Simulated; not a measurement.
# Ba2Gd2Sn2Lu6, PBE: a self-consistent calculation at fixed positions

Program: an electronic-structure code (development build), plane waves with its own PAW datasets. The cell is a known structure type with other elements put in, at an estimated volume. It was generated, and needn't be a real material.

## Input

Lengths are in Å, energies in eV and positions fractional. Keys for the starting density, mixing and convergence are left out.

```yaml
crystal:
  lattice:
    - [4.320634, 0.0, 0.0]
    - [2.160317, -7.173776, 0.0]
    - [0.0, 0.0, -11.017879]
  atoms:
    - { symbol: Ba, position: [0.74636, 0.50728, 0.75] }
    - { symbol: Ba, position: [0.25364, 0.49272, 0.25] }
    - { symbol: Gd, position: [0.0, 0.0, 0.0] }
    - { symbol: Gd, position: [0.0, 0.0, 0.5] }
    - { symbol: Sn, position: [0.46756, 0.06488, 0.75] }
    - { symbol: Sn, position: [0.53244, 0.93512, 0.25] }
    - { symbol: Lu, position: [0.36362, 0.27276, 0.93771] }
    - { symbol: Lu, position: [0.63638, 0.72724, 0.43771] }
    - { symbol: Lu, position: [0.63638, 0.72724, 0.06229] }
    - { symbol: Lu, position: [0.36362, 0.27276, 0.56229] }
    - { symbol: Lu, position: [0.06933, 0.86134, 0.75] }
    - { symbol: Lu, position: [0.93067, 0.13866, 0.25] }
kpoints:
  mp_grid: { grid: [4, 3, 2], shift: [0.5, 0.0, 0.5] }
magnetization:
  spin_polarized: false
scf:
  occupations: { method: methfessel_paxton, width: 0.025 }
  lower_state_search: "off"
hamiltonian:
  pseudopotentials: { kind: paw }
  xc: pbe
basis:
  ecutwfc: 420
```

## Result

- Free energy: -130981.9464 eV per cell, -10915.1622 eV per atom (its zero depends on the PAW datasets)
- Energy extrapolated to zero smearing: -130981.9461 eV per cell
- Valence electrons: 234
- k-points at the start of the run: 6
- Spin: not polarised

Electrons near each atom are the smooth valence density's integral over a sphere (radii in Å: Ba 1.40, Gd 1.40, Sn 1.40, Lu 1.40). The spheres may overlap, only waves up to 11 Å⁻¹ are summed, and the values aren't ionic charges.

| Atom | Electrons |
|---|---|
| Ba 1 | 7.47 |
| Ba 2 | 7.47 |
| Gd 3 | 16.17 |
| Gd 4 | 16.17 |
| Sn 5 | 12.86 |
| Sn 6 | 12.86 |
| Lu 7 | 23.02 |
| Lu 8 | 23.02 |
| Lu 9 | 23.02 |
| Lu 10 | 23.02 |
| Lu 11 | 23.21 |
| Lu 12 | 23.21 |

Long-wave Fourier components of the smooth valence density, as its integral over the cell times exp(-iG·r), in electrons:

| h k l | d, Å | Re | Im |
|---|---|---|---|
| 0 1 0 | 7.174 | 55.9 | 0.00 |
| 0 1 1 | 6.012 | 8.46 | 0.00 |
| 0 1 -1 | 6.012 | -8.46 | 0.00 |
| 0 0 2 | 5.509 | 10.9 | 0.00 |
| 0 1 2 | 4.369 | -15.4 | 0.00 |
| 0 1 -2 | 4.369 | -15.4 | 0.00 |
| 1 0 0 | 4.137 | -10.0 | 0.00 |
| 1 1 0 | 4.137 | -10.0 | 0.00 |
| 1 0 1 | 3.873 | 33.0 | 0.00 |
| 1 0 -1 | 3.873 | -33.0 | 0.00 |
| 1 1 1 | 3.873 | -33.0 | 0.00 |
| 1 1 -1 | 3.873 | 33.0 | 0.00 |
| 0 2 0 | 3.587 | -32.6 | 0.00 |
| 0 2 1 | 3.411 | -30.1 | 0.00 |

A later search on this cell and these settings reached a state 1.5 meV per atom lower, so the state above isn't the ground state.
